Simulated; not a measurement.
# Sr2Ni2O4, r2SCAN: a self-consistent calculation at fixed positions

Program: an electronic-structure code (development build), plane waves with its own PAW datasets. The cell is strained, with displaced atoms. It was generated, and needn't be a real material.

## Input

Lengths are in Å, energies in eV and positions fractional. Keys for the starting density, mixing and convergence are left out.

```yaml
crystal:
  lattice:
    - [3.576674, 0.011627, -0.002942]
    - [1.761774, -8.162565, -0.067584]
    - [0.003216, -0.031638, -3.88403]
  atoms:
    - { symbol: Sr, position: [0.350506, 0.345447, 0.774099] }
    - { symbol: Sr, position: [0.695675, 0.655143, 0.241689] }
    - { symbol: Ni, position: [0.054013, 0.881491, 0.751558] }
    - { symbol: Ni, position: [0.927554, 0.130306, 0.260875] }
    - { symbol: O, position: [0.941827, 0.121719, 0.730746] }
    - { symbol: O, position: [0.08319, 0.888586, 0.2642] }
    - { symbol: O, position: [0.18121, 0.649891, 0.697307] }
    - { symbol: O, position: [0.803153, 0.356907, 0.25511] }
kpoints:
  mp_grid: { grid: [5, 3, 5], shift: [0.5, 0.0, 0.5] }
magnetization:
  spin_polarized: false
scf:
  occupations: { method: fermi_dirac }
  lower_state_search: "off"
hamiltonian:
  pseudopotentials: { kind: paw }
  xc: r2scan
basis:
  ecutwfc: 500
```

## Result

- Free energy: -21080.3427 eV per cell, -2635.0428 eV per atom (its zero depends on the PAW datasets)
- Energy extrapolated to zero smearing: -21080.3066 eV per cell
- Valence electrons: 80
- k-points at the start of the run: 38
- Spin: not polarised

Electrons near each atom are the smooth valence density's integral over a sphere (radii in Å: Sr 1.40, Ni 1.38, O 0.95). The spheres may overlap, only waves up to 11 Å⁻¹ are summed, and the values aren't ionic charges.

| Atom | Electrons |
|---|---|
| Sr 1 | 8.14 |
| Sr 2 | 8.13 |
| Ni 3 | 18.04 |
| Ni 4 | 18.22 |
| O 5 | 5.72 |
| O 6 | 5.69 |
| O 7 | 5.68 |
| O 8 | 5.72 |

Long-wave Fourier components of the smooth valence density, as its integral over the cell times exp(-iG·r), in electrons:

| h k l | d, Å | Re | Im |
|---|---|---|---|
| 0 1 0 | 8.167 | 16.1 | -1.01 |
| 0 2 0 | 4.084 | -6.13 | 0.05 |
| 0 0 1 | 3.884 | -2.60 | -0.33 |
| 0 1 1 | 3.530 | -13.3 | 0.20 |
| 1 0 0 | 3.499 | 33.8 | 1.77 |
| 1 1 0 | 3.489 | 35.8 | 0.42 |
| 0 1 -1 | 3.485 | 11.5 | -1.57 |
| 1 -1 0 | 2.998 | 14.0 | -1.13 |
| 1 2 0 | 2.981 | 15.2 | -2.26 |
| 0 2 1 | 2.837 | -17.4 | 3.97 |
| 0 2 -1 | 2.792 | 17.4 | 1.64 |
| 0 3 0 | 2.723 | -6.89 | 1.94 |
| 1 1 1 | 2.602 | -23.2 | 0.08 |
| 1 0 -1 | 2.602 | -22.8 | 0.21 |

This state isn't known to be the ground state.
